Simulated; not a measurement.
# FePd, a composed functional: a self-consistent calculation at fixed positions

Program: an electronic-structure code (development build), plane waves with its own PAW datasets. The cell is a known structure type with other elements put in, at an estimated volume. It was generated, and needn't be a real material.

## Input

Lengths are in Å, energies in eV and positions fractional. Keys for the starting density, mixing and convergence are left out.

```yaml
crystal:
  lattice:
    - [2.646268, 0.0, 0.0]
    - [0.0, 2.646268, 0.0]
    - [0.0, 0.0, 3.742176]
  atoms:
    - { symbol: Fe, position: [0.0, 0.0, 0.0] }
    - { symbol: Pd, position: [0.5, 0.5, 0.5] }
kpoints:
  mp_grid: { grid: [4, 4, 3], shift: [0, 0, 0] }
magnetization:
  spin_polarized: false
scf:
  occupations: { method: gaussian, width: 0.0333 }
hamiltonian:
  pseudopotentials: { kind: paw }
  xc:
    exchange: pbe
    correlation: pbe
    exx: [{ coeff: 0.309, omega: 1.059 }, { coeff: 0.077 }]
basis:
  ecutwfc: 420
```

## Result

The hybrid ran on the mesh above. Its free energy and density were then corrected to a 7×7×5 mesh, by adding the change that a PBE run showed between the two meshes.

- Free energy: -11452.7862 eV per cell, -5726.3931 eV per atom (its zero depends on the PAW datasets)
- Valence electrons: 34
- k-points at the start of the run: 12
- Spin: not polarised

Electrons near each atom are the smooth valence density's integral over a sphere (radii in Å: Fe 1.40, Pd 1.40). The spheres may overlap, only waves up to 11 Å⁻¹ are summed, and the values aren't ionic charges.

| Atom | Electrons |
|---|---|
| Fe 1 | 15.73 |
| Pd 2 | 17.58 |

Long-wave Fourier components of the smooth valence density, as its integral over the cell times exp(-iG·r), in electrons:

| h k l | d, Å | Re | Im |
|---|---|---|---|
| 0 0 1 | 3.742 | -0.71 | 0.00 |
| 0 1 0 | 2.646 | 0.12 | 0.00 |
| 1 0 0 | 2.646 | 0.12 | 0.00 |
| 0 1 1 | 2.161 | 17.2 | 0.00 |
| 0 1 -1 | 2.161 | 17.2 | 0.00 |
| 1 0 1 | 2.161 | 17.2 | 0.00 |
| 1 0 -1 | 2.161 | 17.2 | 0.00 |
| 1 1 0 | 1.871 | 14.5 | 0.00 |
| 1 -1 0 | 1.871 | 14.5 | 0.00 |
| 0 0 2 | 1.871 | 14.5 | 0.00 |
| 1 1 1 | 1.674 | 1.50 | 0.00 |
| 1 1 -1 | 1.674 | 1.50 | 0.00 |
| 1 -1 1 | 1.674 | 1.50 | 0.00 |
| 1 -1 -1 | 1.674 | 1.50 | 0.00 |

This state isn't known to be the ground state.
